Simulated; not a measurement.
# Fe4C4O12, PBE +U: a self-consistent calculation at fixed positions

Program: an electronic-structure code (development build), plane waves with its own PAW datasets. The cell matches entry 9000098 of the Crystallography Open Database, at 0.961 times its volume per atom.

## Input

Lengths are in Å, energies in eV and positions fractional. Keys for the starting density, mixing and convergence are left out.

```yaml
crystal:
  lattice:
    - [2.31325805, 1.33555907, 5.05636857]
    - [-4.62651611, 2.67111814, 10.11273713]
    - [0.0, -2.67111814, 5.05636857]
  atoms:
    - { symbol: Fe, position: [0.0, 0.0, 0.0], spin: 4.0 }
    - { symbol: Fe, position: [0.0, 0.5, 0.0], spin: 4.0 }
    - { symbol: Fe, position: [0.5, 0.25, 0.5], spin: -4.0 }
    - { symbol: Fe, position: [0.5, 0.75, 0.5], spin: -4.0 }
    - { symbol: C, position: [0.25, 0.125, 0.25], spin: 0.0 }
    - { symbol: C, position: [0.25, 0.625, 0.25], spin: 0.0 }
    - { symbol: C, position: [0.75, 0.375, 0.75], spin: 0.0 }
    - { symbol: C, position: [0.75, 0.875, 0.75], spin: 0.0 }
    - { symbol: O, position: [0.5243, 0.48785, 0.25], spin: 0.0 }
    - { symbol: O, position: [0.5243, 0.98785, 0.25], spin: 0.0 }
    - { symbol: O, position: [0.25, 0.26215, 0.9757], spin: 0.0 }
    - { symbol: O, position: [0.25, 0.76215, 0.9757], spin: 0.0 }
    - { symbol: O, position: [0.9757, 0.125, 0.5243], spin: 0.0 }
    - { symbol: O, position: [0.9757, 0.625, 0.5243], spin: 0.0 }
    - { symbol: O, position: [0.4757, 0.01215, 0.75], spin: 0.0 }
    - { symbol: O, position: [0.4757, 0.51215, 0.75], spin: 0.0 }
    - { symbol: O, position: [0.75, 0.23785, 0.0243], spin: 0.0 }
    - { symbol: O, position: [0.75, 0.73785, 0.0243], spin: 0.0 }
    - { symbol: O, position: [0.0243, 0.375, 0.4757], spin: 0.0 }
    - { symbol: O, position: [0.0243, 0.875, 0.4757], spin: 0.0 }
kpoints:
  mp_grid: { grid: [5, 3, 5], shift: [0.5, 0.5, 0.5] }
magnetization:
  spin_polarized: true
scf:
  occupations: { method: fermi_dirac }
hamiltonian:
  pseudopotentials: { kind: paw }
  xc: pbe
  hubbard:
    projectors: all-electron-ortho-atomic
    sites:
      - { species: Fe, l: d, u_eff: 5.11 }
      - { species: O, l: p, u_eff: 2.64 }
basis:
  ecutwfc: 420
```

## Result

- Free energy: -25712.0998 eV per cell, -1285.6050 eV per atom (its zero depends on the PAW datasets)
- Energy extrapolated to zero smearing: -25712.0998 eV per cell
- Valence electrons: 152
- k-points at the start of the run: 38
- Spin: collinear
- Total spin moment of the cell: about 0.0 μB

Electrons near each atom are the smooth valence density's integral over a sphere (radii in Å: Fe 1.40, C 1.06, O 0.95). The spheres may overlap, only waves up to 11 Å⁻¹ are summed, and the values aren't ionic charges. The spin moments are the program's own, from other spheres that don't overlap.

| Atom | Electrons | Spin moment, μB |
|---|---|---|
| Fe 1 | 15.34 | 3.49 |
| Fe 2 | 15.34 | 3.49 |
| Fe 3 | 15.34 | -3.49 |
| Fe 4 | 15.34 | -3.49 |
| C 5 | 6.13 | 0.00 |
| C 6 | 6.13 | 0.00 |
| C 7 | 6.13 | 0.00 |
| C 8 | 6.13 | 0.00 |
| O 9 | 6.06 | 0.00 |
| O 10 | 6.06 | 0.00 |
| O 11 | 6.06 | 0.00 |
| O 12 | 6.06 | 0.00 |
| O 13 | 6.06 | 0.00 |
| O 14 | 6.06 | 0.00 |
| O 15 | 6.06 | 0.00 |
| O 16 | 6.06 | 0.00 |
| O 17 | 6.06 | 0.00 |
| O 18 | 6.06 | 0.00 |
| O 19 | 6.06 | 0.00 |
| O 20 | 6.06 | 0.00 |

Long-wave Fourier components of the smooth valence density, as its integral over the cell times exp(-iG·r), in electrons:

| h k l | d, Å | Re | Im |
|---|---|---|---|
| 1 0 0 | 3.874 | -0.05 | 0.00 |
| 0 0 1 | 3.874 | 0.05 | 0.00 |
| 1 0 1 | 3.543 | 25.9 | 0.00 |
| 0 2 1 | 3.543 | 26.0 | 0.00 |
| 1 2 0 | 3.543 | 26.0 | 0.00 |
| 2 2 1 | 2.754 | 61.9 | 0.00 |
| 1 4 1 | 2.754 | 61.9 | 0.00 |
| 1 2 2 | 2.754 | 61.9 | 0.00 |
| 2 4 2 | 2.528 | -13.2 | 0.00 |
| 1 4 2 | 2.419 | 0.36 | 0.00 |
| 2 4 1 | 2.419 | -0.36 | 0.00 |
| 1 -2 0 | 2.313 | 25.2 | 0.00 |
| 0 2 -1 | 2.313 | 25.2 | 0.00 |
| 1 0 -1 | 2.313 | 25.3 | 0.00 |

This state isn't known to be the ground state.
